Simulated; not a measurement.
# Pb2Pd2, PBEsol with spin-orbit coupling: a self-consistent calculation at fixed positions

Program: an electronic-structure code (development build), plane waves with its own PAW datasets. The cell is a known structure type with other elements put in, at an estimated volume. It was generated, and needn't be a real material.

## Input

Lengths are in Å, energies in eV and positions fractional. Keys for the starting density, mixing and convergence are left out.

```yaml
crystal:
  lattice:
    - [4.18915047, 0.0, 0.0]
    - [0.0, 4.18915047, 0.0]
    - [0.0, 0.0, 5.3058316]
  atoms:
    - { symbol: Pb, position: [0.0, 0.5, 0.2336] }
    - { symbol: Pb, position: [0.5, 0.0, 0.7664] }
    - { symbol: Pd, position: [0.0, 0.0, 0.0], spin: 1, spin_axis: [0.0, 0.0, 1.0] }
    - { symbol: Pd, position: [0.5, 0.5, 0.0], spin: 1, spin_axis: [0.0, 0.0, 1.0] }
kpoints:
  mp_grid: { grid: [4, 4, 4], shift: [0.0, 0.0, 0.0] }
magnetization:
  noncollinear: true
  spin_orbit: true
scf:
  occupations: { method: fermi_dirac }
hamiltonian:
  pseudopotentials: { kind: paw_fr }
  xc: pbesol
basis:
  ecutwfc: 420
```

## Result

- Free energy: -37399.7438 eV per cell, -9349.9360 eV per atom (its zero depends on the PAW datasets)
- Energy extrapolated to zero smearing: -37399.7121 eV per cell
- Valence electrons: 64
- k-points at the start of the run: 18
- Spin: spinor wavefunctions, with every site's spin moment under 0.01 μB

Electrons near each atom are the smooth valence density's integral over a sphere (radii in Å: Pb 1.40, Pd 1.40). The spheres may overlap, only waves up to 11 Å⁻¹ are summed, and the values aren't ionic charges.

| Atom | Electrons |
|---|---|
| Pb 1 | 12.55 |
| Pb 2 | 12.55 |
| Pd 3 | 17.85 |
| Pd 4 | 17.85 |

Long-wave Fourier components of the smooth valence density, as the integral over the cell of the density times exp(-iG·r), in electrons:

| h k l | d, Å | Re | Im |
|---|---|---|---|
| 0 0 1 | 5.306 | 33.3 | 0.00 |
| 0 1 1 | 3.288 | 0.00 | 16.2 |
| 0 1 -1 | 3.288 | 0.00 | -16.2 |
| 1 0 1 | 3.288 | 0.00 | -16.2 |
| 1 0 -1 | 3.288 | 0.00 | 16.2 |
| 1 1 0 | 2.962 | 8.31 | 0.00 |
| 1 -1 0 | 2.962 | 8.31 | 0.00 |
| 0 0 2 | 2.653 | 8.10 | 0.00 |
| 1 1 1 | 2.586 | 19.1 | 0.00 |
| 1 1 -1 | 2.586 | 19.1 | 0.00 |
| 1 -1 1 | 2.586 | 19.1 | 0.00 |
| 1 -1 -1 | 2.586 | 19.1 | 0.00 |
| 0 1 2 | 2.241 | 0.00 | 2.16 |
| 0 1 -2 | 2.241 | 0.00 | -2.16 |

This state isn't known to be the ground state.
